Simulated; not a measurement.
# NiSnTh, PBE with spin-orbit coupling: a self-consistent calculation at fixed positions

Program: an electronic-structure code (development build), plane waves with its own PAW datasets. The cell is a known structure type with other elements put in, at an estimated volume. It was generated, and needn't be a real material.

## Input

Lengths are in Å, energies in eV and positions fractional. Keys for the starting density, mixing and convergence are left out.

```yaml
crystal:
  lattice:
    - [0.0, 3.346701, 3.346701]
    - [3.346701, 0.0, 3.346701]
    - [3.346701, 3.346701, 0.0]
  atoms:
    - { symbol: Ni, position: [0.25, 0.25, 0.25] }
    - { symbol: Sn, position: [0.5, 0.5, 0.5] }
    - { symbol: Th, position: [0.0, 0.0, 0.0] }
kpoints:
  mp_grid: { grid: [5, 5, 5], shift: [0.0, 0.0, 0.0] }
magnetization:
  noncollinear: true
  spin_orbit: true
scf:
  occupations: { method: gaussian, width: 0.0977 }
hamiltonian:
  pseudopotentials: { kind: paw_fr }
  xc: pbe
basis:
  ecutwfc: 420
```

## Result

- Free energy: -25175.3514 eV per cell, -8391.7838 eV per atom (its zero depends on the PAW datasets)
- Energy extrapolated to zero smearing: -25175.3507 eV per cell
- Valence electrons: 44
- k-points at the start of the run: 10
- Spin: spinor wavefunctions, with every site's spin moment under 0.01 μB

Electrons near each atom are the smooth valence density's integral over a sphere (radii in Å: Ni 1.38, Sn 1.40, Th 1.40). The spheres may overlap, only waves up to 11 Å⁻¹ are summed, and the values aren't ionic charges.

| Atom | Electrons |
|---|---|
| Ni 1 | 17.64 |
| Sn 2 | 12.34 |
| Th 3 | 8.52 |

Long-wave Fourier components of the smooth valence density, as the integral over the cell of the density times exp(-iG·r), in electrons:

| h k l | d, Å | Re | Im |
|---|---|---|---|
| 0 1 0 | 3.864 | -4.09 | -15.2 |
| 1 0 0 | 3.864 | -4.09 | -15.2 |
| 0 0 1 | 3.864 | -4.09 | -15.2 |
| 1 1 1 | 3.864 | -4.09 | 15.2 |
| 0 1 1 | 3.347 | -0.76 | 0.00 |
| 1 0 1 | 3.347 | -0.76 | 0.00 |
| 1 1 0 | 3.347 | -0.76 | 0.00 |
| 1 -1 0 | 2.366 | 20.3 | 0.00 |
| 0 1 -1 | 2.366 | 20.3 | 0.00 |
| 1 0 -1 | 2.366 | 20.3 | 0.00 |
| 1 2 1 | 2.366 | 20.3 | 0.00 |
| 2 1 1 | 2.366 | 20.3 | 0.00 |
| 1 1 2 | 2.366 | 20.3 | 0.00 |
| 1 2 0 | 2.018 | -4.12 | 10.4 |

This state isn't known to be the ground state.
